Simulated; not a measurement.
# NaBr, PBE: a self-consistent calculation at fixed positions

Program: an electronic-structure code (development build), plane waves with its own PAW datasets. The cell is a known structure type with other elements put in, at an estimated volume. It was generated, and needn't be a real material.

## Input

Lengths are in Å, energies in eV and positions fractional. Keys for the starting density, mixing and convergence are left out.

```yaml
crystal:
  lattice:
    - [2.908581, 0.0, 0.0]
    - [0.0, 2.908581, 0.0]
    - [0.0, 0.0, 2.908581]
  atoms:
    - { symbol: Na, position: [0.0, 0.0, 0.0] }
    - { symbol: Br, position: [0.5, 0.5, 0.5] }
kpoints:
  mp_grid: { grid: [6, 6, 6], shift: [0.0, 0.0, 0.0] }
magnetization:
  spin_polarized: false
scf:
  occupations: { method: gaussian, width: 0.1029 }
  lower_state_search: "off"
hamiltonian:
  pseudopotentials: { kind: paw }
  xc: pbe
basis:
  ecutwfc: 420
```

## Result

- Free energy: -4268.6160 eV per cell, -2134.3080 eV per atom (its zero depends on the PAW datasets)
- Energy extrapolated to zero smearing: -4268.6160 eV per cell
- Valence electrons: 16
- k-points at the start of the run: 20
- Spin: not polarised

Electrons near each atom are the smooth valence density's integral over a sphere (radii in Å: Na 1.40, Br 1.40). The spheres may overlap, only waves up to 11 Å⁻¹ are summed, and the values aren't ionic charges.

| Atom | Electrons |
|---|---|
| Na 1 | 9.15 |
| Br 2 | 6.67 |

Long-wave Fourier components of the smooth valence density, as the integral over the cell of the density times exp(-iG·r), in electrons:

| h k l | d, Å | Re | Im |
|---|---|---|---|
| 0 0 1 | 2.909 | 3.74 | 0.00 |
| 0 1 0 | 2.909 | 3.74 | 0.00 |
| 1 0 0 | 2.909 | 3.74 | 0.00 |
| 0 1 1 | 2.057 | 6.37 | 0.00 |
| 0 1 -1 | 2.057 | 6.37 | 0.00 |
| 1 0 1 | 2.057 | 6.37 | 0.00 |
| 1 0 -1 | 2.057 | 6.37 | 0.00 |
| 1 1 0 | 2.057 | 6.37 | 0.00 |
| 1 -1 0 | 2.057 | 6.37 | 0.00 |
| 1 1 1 | 1.679 | 4.44 | 0.00 |
| 1 1 -1 | 1.679 | 4.44 | 0.00 |
| 1 -1 1 | 1.679 | 4.44 | 0.00 |
| 1 -1 -1 | 1.679 | 4.44 | 0.00 |
| 0 0 2 | 1.454 | 3.58 | 0.00 |

This state isn't known to be the ground state.
